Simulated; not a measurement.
# Yb2AuO4, PBE: a self-consistent calculation at fixed positions

Program: an electronic-structure code (development build), plane waves with its own PAW datasets. The cell is a known structure type with other elements put in, at an estimated volume. It was generated, and needn't be a real material.

## Input

Lengths are in Å, energies in eV and positions fractional. Keys for the starting density, mixing and convergence are left out.

```yaml
crystal:
  lattice:
    - [0.0, 3.8470639, 0.0]
    - [3.8470639, 0.0, 0.0]
    - [1.92353145, 1.92353145, -5.93645909]
  atoms:
    - { symbol: Yb, position: [0.35106, 0.35106, 0.29788] }
    - { symbol: Yb, position: [0.64894, 0.64894, 0.70212] }
    - { symbol: Au, position: [0.0, 0.0, 0.0] }
    - { symbol: O, position: [0.5, 0.0, 0.0] }
    - { symbol: O, position: [0.0, 0.5, 0.0] }
    - { symbol: O, position: [0.75, 0.25, 0.5] }
    - { symbol: O, position: [0.25, 0.75, 0.5] }
kpoints:
  mp_grid: { grid: [5, 5, 3], shift: [0.0, 0.0, 0.5] }
magnetization:
  spin_polarized: true
scf:
  occupations: { method: fermi_dirac }
hamiltonian:
  pseudopotentials: { kind: paw }
  xc: pbe
basis:
  ecutwfc: 420
```

## Result

- Free energy: -43012.1866 eV per cell, -6144.5981 eV per atom (its zero depends on the PAW datasets)
- Energy extrapolated to zero smearing: -43012.0459 eV per cell
- Valence electrons: 91
- k-points at the start of the run: 24
- Spin: collinear
- Total spin moment of the cell: about 1.6 μB

Electrons near each atom are the smooth valence density's integral over a sphere (radii in Å: Yb 1.40, Au 1.40, O 0.95). The spheres may overlap, only waves up to 11 Å⁻¹ are summed, and the values aren't ionic charges. The spin moments are the program's own, from other spheres that don't overlap.

| Atom | Electrons | Spin moment, μB |
|---|---|---|
| Yb 1 | 22.11 | 0.67 |
| Yb 2 | 22.11 | 0.67 |
| Au 3 | 18.73 | 0.01 |
| O 4 | 5.83 | 0.02 |
| O 5 | 5.83 | 0.02 |
| O 6 | 5.70 | 0.12 |
| O 7 | 5.70 | 0.12 |

Long-wave Fourier components of the smooth valence density, as its integral over the cell times exp(-iG·r), in electrons:

| h k l | d, Å | Re | Im |
|---|---|---|---|
| 0 0 1 | 5.936 | 3.63 | 0.00 |
| 0 1 0 | 3.660 | -8.10 | 0.00 |
| 1 0 0 | 3.660 | -8.10 | 0.00 |
| 0 1 1 | 3.660 | -8.10 | 0.00 |
| 1 0 1 | 3.660 | -8.10 | 0.00 |
| 0 0 2 | 2.968 | 2.45 | 0.00 |
| 0 1 2 | 2.759 | 40.1 | 0.00 |
| 0 1 -1 | 2.759 | 40.1 | 0.00 |
| 1 0 2 | 2.759 | 40.1 | 0.00 |
| 1 0 -1 | 2.759 | 40.1 | 0.00 |
| 1 1 1 | 2.720 | 24.5 | 0.00 |
| 1 -1 0 | 2.720 | 24.5 | 0.00 |
| 1 1 2 | 2.473 | 1.22 | 0.00 |
| 1 -1 1 | 2.473 | 1.22 | 0.00 |

This state isn't known to be the ground state.
